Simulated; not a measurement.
# Yb3Sn3Ir3, PBE: a self-consistent calculation at fixed positions

Program: an electronic-structure code (development build), plane waves with its own PAW datasets. The cell is disordered. It was generated, and needn't be a real material.

## Input

Lengths are in Å, energies in eV and positions fractional. Keys for the starting density, mixing and convergence are left out.

```yaml
crystal:
  lattice:
    - [6.40892, -1.012677, -0.147157]
    - [-0.679298, 5.875192, -0.161743]
    - [0.867187, 0.125868, 5.487227]
  atoms:
    - { symbol: Yb, position: [0.585563, 0.418233, 0.427429] }
    - { symbol: Yb, position: [0.3081, 0.556015, 0.045584] }
    - { symbol: Yb, position: [0.871764, 0.661817, 0.941377] }
    - { symbol: Sn, position: [0.990397, 0.142067, 0.700563] }
    - { symbol: Sn, position: [0.679777, 0.017126, 0.173779] }
    - { symbol: Sn, position: [0.355431, 0.116138, 0.834059] }
    - { symbol: Ir, position: [0.606782, 0.860786, 0.667328] }
    - { symbol: Ir, position: [0.21494, 0.750446, 0.526659] }
    - { symbol: Ir, position: [0.098861, 0.041907, 0.244443] }
kpoints:
  mp_grid: { grid: [3, 3, 3], shift: [0.5, 0.0, 0.0] }
magnetization:
  spin_polarized: false
scf:
  occupations: { method: fermi_dirac }
  lower_state_search: "off"
hamiltonian:
  pseudopotentials: { kind: paw }
  xc: pbe
basis:
  ecutwfc: 420
```

## Result

- Free energy: -95263.4572 eV per cell, -10584.8286 eV per atom (its zero depends on the PAW datasets)
- Energy extrapolated to zero smearing: -95263.2607 eV per cell
- Valence electrons: 165
- k-points at the start of the run: 14
- Spin: not polarised

Electrons near each atom are the smooth valence density's integral over a sphere (radii in Å: Yb 1.40, Sn 1.40, Ir 1.40). The spheres may overlap, only waves up to 11 Å⁻¹ are summed, and the values aren't ionic charges.

| Atom | Electrons |
|---|---|
| Yb 1 | 22.12 |
| Yb 2 | 22.13 |
| Yb 3 | 22.20 |
| Sn 4 | 12.44 |
| Sn 5 | 12.36 |
| Sn 6 | 12.63 |
| Ir 7 | 16.08 |
| Ir 8 | 15.85 |
| Ir 9 | 15.97 |

Long-wave Fourier components of the smooth valence density, as its integral over the cell times exp(-iG·r), in electrons:

| h k l | d, Å | Re | Im |
|---|---|---|---|
| 1 0 0 | 6.203 | -8.10 | -5.46 |
| 0 1 0 | 5.700 | 1.91 | 18.6 |
| 0 0 1 | 5.511 | 7.64 | 3.72 |
| 1 -1 0 | 4.899 | 16.0 | -3.57 |
| 1 0 1 | 4.406 | 11.7 | -1.56 |
| 0 1 1 | 3.987 | -18.1 | 18.0 |
| 0 1 -1 | 3.937 | 0.94 | 3.89 |
| 1 0 -1 | 3.882 | 17.8 | -8.50 |
| 1 -1 1 | 3.836 | 3.33 | 2.90 |
| 1 1 0 | 3.730 | 13.8 | 8.61 |
| 1 -1 -1 | 3.509 | 5.78 | 13.5 |
| 1 1 1 | 3.217 | -22.3 | -10.6 |
| 2 0 0 | 3.101 | -7.78 | -8.40 |
| 2 -1 0 | 3.093 | 18.4 | -0.26 |

This state isn't known to be the ground state.
